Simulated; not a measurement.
# Cu4Ag4S4, r2SCAN: a self-consistent calculation at fixed positions

Program: an electronic-structure code (development build), plane waves with its own PAW datasets. The cell is a known structure type with other elements put in, at an estimated volume. It was generated, and needn't be a real material.

## Input

Lengths are in Å, energies in eV and positions fractional. Keys for the starting density, mixing and convergence are left out.

```yaml
crystal:
  lattice:
    - [4.00990723, 0.0, 6.16382827]
    - [0.0, 3.97571863, 0.0]
    - [4.00990723, 0.0, -6.16382827]
  atoms:
    - { symbol: Cu, position: [0.1775, 0.75, 0.0725] }
    - { symbol: Cu, position: [0.6775, 0.75, 0.5725] }
    - { symbol: Cu, position: [0.3225, 0.25, 0.4275] }
    - { symbol: Cu, position: [0.8225, 0.25, 0.9275] }
    - { symbol: Ag, position: [0.3495, 0.25, 0.9005] }
    - { symbol: Ag, position: [0.8495, 0.25, 0.4005] }
    - { symbol: Ag, position: [0.1505, 0.75, 0.5995] }
    - { symbol: Ag, position: [0.6505, 0.75, 0.0995] }
    - { symbol: S, position: [0.0615, 0.25, 0.1885] }
    - { symbol: S, position: [0.5615, 0.25, 0.6885] }
    - { symbol: S, position: [0.4385, 0.75, 0.3115] }
    - { symbol: S, position: [0.9385, 0.75, 0.8115] }
kpoints:
  mp_grid: { grid: [3, 5, 3], shift: [0.5, 0.0, 0.5] }
magnetization:
  spin_polarized: true
scf:
  occupations: { method: fermi_dirac, width: 0.1494 }
hamiltonian:
  pseudopotentials: { kind: paw }
  xc: r2scan
basis:
  ecutwfc: 500
```

## Result

- Free energy: -60560.7005 eV per cell, -5046.7250 eV per atom (its zero depends on the PAW datasets)
- Energy extrapolated to zero smearing: -60560.5530 eV per cell
- Valence electrons: 176
- k-points at the start of the run: 12
- Spin: collinear, with every site's spin moment under 0.01 μB

Electrons near each atom are the smooth valence density's integral over a sphere (radii in Å: Cu 1.40, Ag 1.40, S 1.32). The spheres may overlap, only waves up to 11 Å⁻¹ are summed, and the values aren't ionic charges.

| Atom | Electrons |
|---|---|
| Cu 1 | 19.27 |
| Cu 2 | 19.27 |
| Cu 3 | 19.27 |
| Cu 4 | 19.27 |
| Ag 5 | 17.93 |
| Ag 6 | 17.93 |
| Ag 7 | 17.93 |
| Ag 8 | 17.93 |
| S 9 | 5.89 |
| S 10 | 5.89 |
| S 11 | 5.89 |
| S 12 | 5.89 |

Long-wave Fourier components of the smooth valence density, as the integral over the cell of the density times exp(-iG·r), in electrons:

| h k l | d, Å | Re | Im |
|---|---|---|---|
| 1 0 -1 | 6.164 | 4.90 | 0.00 |
| 0 0 2 | 3.361 | 45.5 | 0.00 |
| 2 0 0 | 3.361 | -45.5 | 0.00 |
| 1 1 -1 | 3.341 | 29.2 | 0.00 |
| 1 -1 -1 | 3.341 | -29.2 | 0.00 |
| 2 0 -2 | 3.082 | 55.6 | 0.00 |
| 1 1 1 | 2.823 | -1.03 | 0.00 |
| 1 -1 1 | 2.823 | 1.03 | 0.00 |
| 0 1 2 | 2.567 | 79.5 | 0.00 |
| 0 1 -2 | 2.567 | -79.5 | 0.00 |
| 2 1 0 | 2.567 | 79.5 | 0.00 |
| 2 -1 0 | 2.567 | -79.5 | 0.00 |
| 1 0 -3 | 2.444 | 18.5 | 0.00 |
| 3 0 -1 | 2.444 | -18.5 | 0.00 |

This state isn't known to be the ground state.
